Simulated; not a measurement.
# Gd3Pd3Cd3, r2SCAN: a self-consistent calculation at fixed positions

Program: an electronic-structure code (development build), plane waves with its own PAW datasets. The cell is strained, with displaced atoms. It was generated, and needn't be a real material.

## Input

Lengths are in Å, energies in eV and positions fractional. Keys for the starting density, mixing and convergence are left out.

```yaml
crystal:
  lattice:
    - [3.569881, 6.469224, 0.147628]
    - [-3.815622, 6.611102, 0.287323]
    - [-0.072184, 0.129759, 3.763491]
  atoms:
    - { symbol: Gd, position: [0.573106, 0.392997, 0.018658] }
    - { symbol: Gd, position: [0.411104, 0.981818, 0.039213] }
    - { symbol: Gd, position: [0.977634, 0.596335, 0.016514] }
    - { symbol: Pd, position: [0.002154, 0.014698, 0.008398] }
    - { symbol: Pd, position: [0.681911, 0.64165, 0.483752] }
    - { symbol: Pd, position: [0.368269, 0.273238, 0.480254] }
    - { symbol: Cd, position: [0.263275, 0.756229, 0.458401] }
    - { symbol: Cd, position: [0.789176, 0.972967, 0.483797] }
    - { symbol: Cd, position: [0.028447, 0.259942, 0.459533] }
kpoints:
  mp_grid: { grid: [3, 3, 5], shift: [0.0, 0.5, 0.5] }
magnetization:
  spin_polarized: false
scf:
  occupations: { method: fermi_dirac }
  lower_state_search: standard
hamiltonian:
  pseudopotentials: { kind: paw }
  xc: r2scan
basis:
  ecutwfc: 500
```

## Result

- Free energy: -73780.6996 eV per cell, -8197.8555 eV per atom (its zero depends on the PAW datasets)
- Energy extrapolated to zero smearing: -73780.4934 eV per cell
- Valence electrons: 168
- k-points at the start of the run: 23
- Spin: not polarised

Electrons near each atom are the smooth valence density's integral over a sphere (radii in Å: Gd 1.40, Pd 1.40, Cd 1.40). The spheres may overlap, only waves up to 11 Å⁻¹ are summed, and the values aren't ionic charges.

| Atom | Electrons |
|---|---|
| Gd 1 | 15.93 |
| Gd 2 | 16.01 |
| Gd 3 | 15.97 |
| Pd 4 | 17.61 |
| Pd 5 | 17.53 |
| Pd 6 | 17.54 |
| Cd 7 | 19.01 |
| Cd 8 | 19.05 |
| Cd 9 | 19.06 |

Long-wave Fourier components of the smooth valence density, as its integral over the cell times exp(-iG·r), in electrons:

| h k l | d, Å | Re | Im |
|---|---|---|---|
| 1 1 0 | 6.526 | 2.78 | -4.86 |
| 0 1 0 | 6.524 | 11.5 | -0.94 |
| 1 0 0 | 6.326 | 7.48 | -0.26 |
| 1 2 0 | 3.808 | 14.1 | 13.0 |
| 0 0 1 | 3.755 | -21.6 | -19.0 |
| 2 1 0 | 3.690 | -3.00 | -8.38 |
| 1 -1 0 | 3.689 | 15.4 | -4.89 |
| 1 1 1 | 3.353 | 3.37 | 1.59 |
| 0 1 1 | 3.351 | 1.26 | -2.03 |
| 2 2 0 | 3.263 | 8.82 | 7.03 |
| 0 2 0 | 3.262 | 0.34 | -0.27 |
| 1 0 1 | 3.231 | -1.65 | 0.49 |
| 1 0 -1 | 3.227 | 5.52 | 1.10 |
| 0 1 -1 | 3.166 | 1.38 | 1.38 |

This state isn't known to be the ground state.
